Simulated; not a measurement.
# Bi3CuHf2, r2SCANh: a self-consistent calculation at fixed positions

Program: an electronic-structure code (development build), plane waves with its own PAW datasets. The cell is a known structure type with other elements put in, then strained and with its atoms displaced. It was generated, and needn't be a real material.

## Input

Lengths are in Å, energies in eV and positions fractional. Keys for the starting density, mixing and convergence are left out.

```yaml
crystal:
  lattice:
    - [4.079991, 0.031752, 0.003859]
    - [0.031752, 3.955489, -0.017051]
    - [0.008457, -0.037369, 8.828943]
  atoms:
    - { symbol: Bi, position: [0.496459, 0.441119, 0.994728] }
    - { symbol: Cu, position: [0.913127, 0.028741, 0.021977], spin: 1.0 }
    - { symbol: Hf, position: [0.998451, 0.425077, 0.724972] }
    - { symbol: Hf, position: [0.497813, 0.963184, 0.243568] }
    - { symbol: Bi, position: [0.982117, 0.45966, 0.367297] }
    - { symbol: Bi, position: [0.481798, 0.986862, 0.656605] }
kpoints:
  mp_grid: { grid: [3, 3, 1], shift: [0, 0, 0] }
magnetization:
  spin_polarized: true
scf:
  occupations: { method: fermi_dirac }
hamiltonian:
  pseudopotentials: { kind: paw }
  xc: r2scanh
basis:
  ecutwfc: 500
```

## Result

The hybrid ran on the mesh above. Its free energy and density were then corrected to a 5×5×2 mesh, by adding the change that an r2SCAN run showed between the two meshes.

- Free energy: -75322.3829 eV per cell, -12553.7305 eV per atom (its zero depends on the PAW datasets)
- Valence electrons: 116
- k-points at the start of the run: 5
- Spin: collinear
- Total spin moment of the cell: about 0.6 μB

Electrons near each atom are the smooth valence density's integral over a sphere (radii in Å: Bi 1.40, Cu 1.40, Hf 1.40). The spheres may overlap, only waves up to 11 Å⁻¹ are summed, and the values aren't ionic charges. The spin moments are the program's own, from other spheres that don't overlap.

| Atom | Electrons | Spin moment, μB |
|---|---|---|
| Bi 1 | 13.11 | 0.03 |
| Cu 2 | 18.70 | 0.06 |
| Hf 3 | 23.93 | 0.03 |
| Hf 4 | 23.89 | 0.14 |
| Bi 5 | 13.01 | 0.01 |
| Bi 6 | 13.13 | 0.00 |

Long-wave Fourier components of the smooth valence density, as its integral over the cell times exp(-iG·r), in electrons:

| h k l | d, Å | Re | Im |
|---|---|---|---|
| 0 0 1 | 8.829 | 12.2 | -1.11 |
| 0 0 2 | 4.414 | -19.4 | -11.3 |
| 1 0 0 | 4.080 | 3.62 | 8.16 |
| 0 1 0 | 3.955 | 8.37 | -12.9 |
| 1 0 1 | 3.706 | 1.16 | 29.3 |
| 1 0 -1 | 3.700 | -3.70 | -13.7 |
| 0 1 -1 | 3.621 | 0.53 | 20.0 |
| 0 1 1 | 3.598 | 21.3 | -27.0 |
| 1 0 2 | 2.999 | 7.60 | 14.7 |
| 1 0 -2 | 2.993 | 6.76 | 0.25 |
| 0 1 -2 | 2.958 | 2.13 | 13.9 |
| 0 0 3 | 2.943 | 40.5 | -6.47 |
| 0 1 2 | 2.933 | 2.04 | -17.5 |
| 1 1 0 | 2.862 | -25.2 | -7.96 |

This state isn't known to be the ground state.
